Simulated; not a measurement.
# Sn2N4S4C4, BLYP: a self-consistent calculation at fixed positions

Program: an electronic-structure code (development build), plane waves with its own PAW datasets. The cell is strained, with displaced atoms. It was generated, and needn't be a real material.

## Input

Lengths are in Å, energies in eV and positions fractional. Keys for the starting density, mixing and convergence are left out.

```yaml
crystal:
  lattice:
    - [5.692153, -0.016522, -0.039402]
    - [-0.301728, 5.043845, -0.022404]
    - [1.823292, 1.316634, 10.174262]
  atoms:
    - { symbol: Sn, position: [0.190117, 0.175097, 0.253269] }
    - { symbol: Sn, position: [0.813965, 0.829477, 0.744133] }
    - { symbol: "N", position: [0.775569, 0.083034, 0.910046] }
    - { symbol: "N", position: [0.226391, 0.914782, 0.092907] }
    - { symbol: "N", position: [0.416573, 0.864639, 0.346485] }
    - { symbol: "N", position: [0.587443, 0.140361, 0.648971] }
    - { symbol: S, position: [0.854939, 0.732185, 0.404014] }
    - { symbol: S, position: [0.138519, 0.264643, 0.593569] }
    - { symbol: C, position: [0.595786, 0.813639, 0.370394] }
    - { symbol: C, position: [0.403621, 0.186054, 0.625638] }
    - { symbol: C, position: [0.75195, 0.20028, 0.999038] }
    - { symbol: C, position: [0.250058, 0.805199, 0.998999] }
    - { symbol: S, position: [0.715775, 0.381989, 0.126349] }
    - { symbol: S, position: [0.283777, 0.621858, 0.874213] }
kpoints:
  mp_grid: { grid: [3, 4, 2], shift: [0.0, 0.0, 0.5] }
magnetization:
  spin_polarized: false
scf:
  occupations: { method: fermi_dirac }
  lower_state_search: "off"
hamiltonian:
  pseudopotentials: { kind: paw }
  xc: blyp
basis:
  ecutwfc: 420
```

## Result

- Free energy: -18255.0706 eV per cell, -1303.9336 eV per atom (its zero depends on the PAW datasets)
- Energy extrapolated to zero smearing: -18255.0706 eV per cell
- Valence electrons: 88
- k-points at the start of the run: 12
- Spin: not polarised

Electrons near each atom are the smooth valence density's integral over a sphere (radii in Å: Sn 1.40, N 1.02, S 1.32, C 1.06). The spheres may overlap, only waves up to 11 Å⁻¹ are summed, and the values aren't ionic charges.

| Atom | Electrons |
|---|---|
| Sn 1 | 12.00 |
| Sn 2 | 11.99 |
| N 3 | 5.41 |
| N 4 | 5.36 |
| N 5 | 5.45 |
| N 6 | 5.40 |
| S 7 | 5.63 |
| S 8 | 5.59 |
| C 9 | 5.02 |
| C 10 | 4.91 |
| C 11 | 4.85 |
| C 12 | 4.79 |
| S 13 | 5.53 |
| S 14 | 5.55 |

Long-wave Fourier components of the smooth valence density, as its integral over the cell times exp(-iG·r), in electrons:

| h k l | d, Å | Re | Im |
|---|---|---|---|
| 0 0 1 | 10.193 | 2.66 | -0.28 |
| 1 0 0 | 5.592 | 0.95 | 0.10 |
| 1 0 1 | 5.314 | -13.3 | 0.22 |
| 0 0 2 | 5.096 | -11.9 | -0.38 |
| 0 1 0 | 5.004 | 20.5 | -0.13 |
| 0 1 1 | 4.730 | -7.32 | 0.31 |
| 1 0 -1 | 4.575 | 18.6 | -0.73 |
| 0 1 -1 | 4.287 | 5.65 | -0.08 |
| 1 0 2 | 4.148 | -6.44 | 0.03 |
| 1 -1 0 | 3.893 | 6.13 | 0.00 |
| 0 1 2 | 3.815 | -23.8 | -0.40 |
| 1 -1 1 | 3.669 | -17.6 | -0.01 |
| 1 1 1 | 3.617 | -4.43 | 0.52 |
| 1 -1 -1 | 3.605 | -4.15 | 0.01 |

This state isn't known to be the ground state.
